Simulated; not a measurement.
# Rh4Gd2, PBE: a self-consistent calculation at fixed positions

Program: an electronic-structure code (development build), plane waves with its own PAW datasets. The cell is a crystal's, with a point defect. It was generated, and needn't be a real material.

## Input

Lengths are in Å, energies in eV and positions fractional. Keys for the starting density, mixing and convergence are left out.

```yaml
crystal:
  lattice:
    - [0.074596, 3.8253, 3.860137]
    - [3.966797, -0.002429, 3.937162]
    - [3.849256, 3.784784, 0.115112]
  atoms:
    - { symbol: Rh, position: [0.984186, 0.99714, 0.008249] }
    - { symbol: Gd, position: [0.270905, 0.250145, 0.233431] }
    - { symbol: Rh, position: [0.623161, 0.646642, 0.636003] }
    - { symbol: Rh, position: [0.140129, 0.629346, 0.630435] }
    - { symbol: Rh, position: [0.637564, 0.623884, 0.108199] }
    - { symbol: Gd, position: [0.631028, 0.130039, 0.617567] }
kpoints:
  mp_grid: { grid: [4, 4, 4], shift: [0.0, 0.5, 0.5] }
magnetization:
  spin_polarized: false
scf:
  occupations: { method: fermi_dirac }
  lower_state_search: "off"
hamiltonian:
  pseudopotentials: { kind: paw }
  xc: pbe
basis:
  ecutwfc: 420
```

## Result

- Free energy: -44263.6223 eV per cell, -7377.2704 eV per atom (its zero depends on the PAW datasets)
- Energy extrapolated to zero smearing: -44262.8113 eV per cell
- Valence electrons: 104
- k-points at the start of the run: 32
- Spin: not polarised

Electrons near each atom are the smooth valence density's integral over a sphere (radii in Å: Rh 1.40, Gd 1.40). The spheres may overlap, only waves up to 11 Å⁻¹ are summed, and the values aren't ionic charges.

| Atom | Electrons |
|---|---|
| Rh 1 | 15.92 |
| Gd 2 | 15.88 |
| Rh 3 | 16.26 |
| Rh 4 | 16.28 |
| Rh 5 | 16.32 |
| Gd 6 | 16.25 |

Long-wave Fourier components of the smooth valence density, as its integral over the cell times exp(-iG·r), in electrons:

| h k l | d, Å | Re | Im |
|---|---|---|---|
| 0 1 0 | 4.507 | -4.35 | 6.99 |
| 1 1 1 | 4.503 | -4.92 | -5.32 |
| 1 0 0 | 4.390 | -7.37 | 7.22 |
| 0 0 1 | 4.328 | -2.64 | 6.55 |
| 0 1 1 | 3.867 | -4.80 | -1.63 |
| 1 1 0 | 3.837 | 0.11 | 3.08 |
| 1 0 1 | 3.806 | 0.84 | 0.97 |
| 1 2 1 | 2.794 | 20.4 | 2.90 |
| 1 -1 0 | 2.728 | 19.3 | 0.92 |
| 2 1 1 | 2.716 | 19.4 | 3.30 |
| 1 1 2 | 2.697 | 19.2 | 0.43 |
| 0 1 -1 | 2.688 | 19.3 | 0.76 |
| 1 0 -1 | 2.658 | 18.5 | 1.59 |
| 0 2 1 | 2.365 | 22.2 | 16.1 |

This state isn't known to be the ground state.
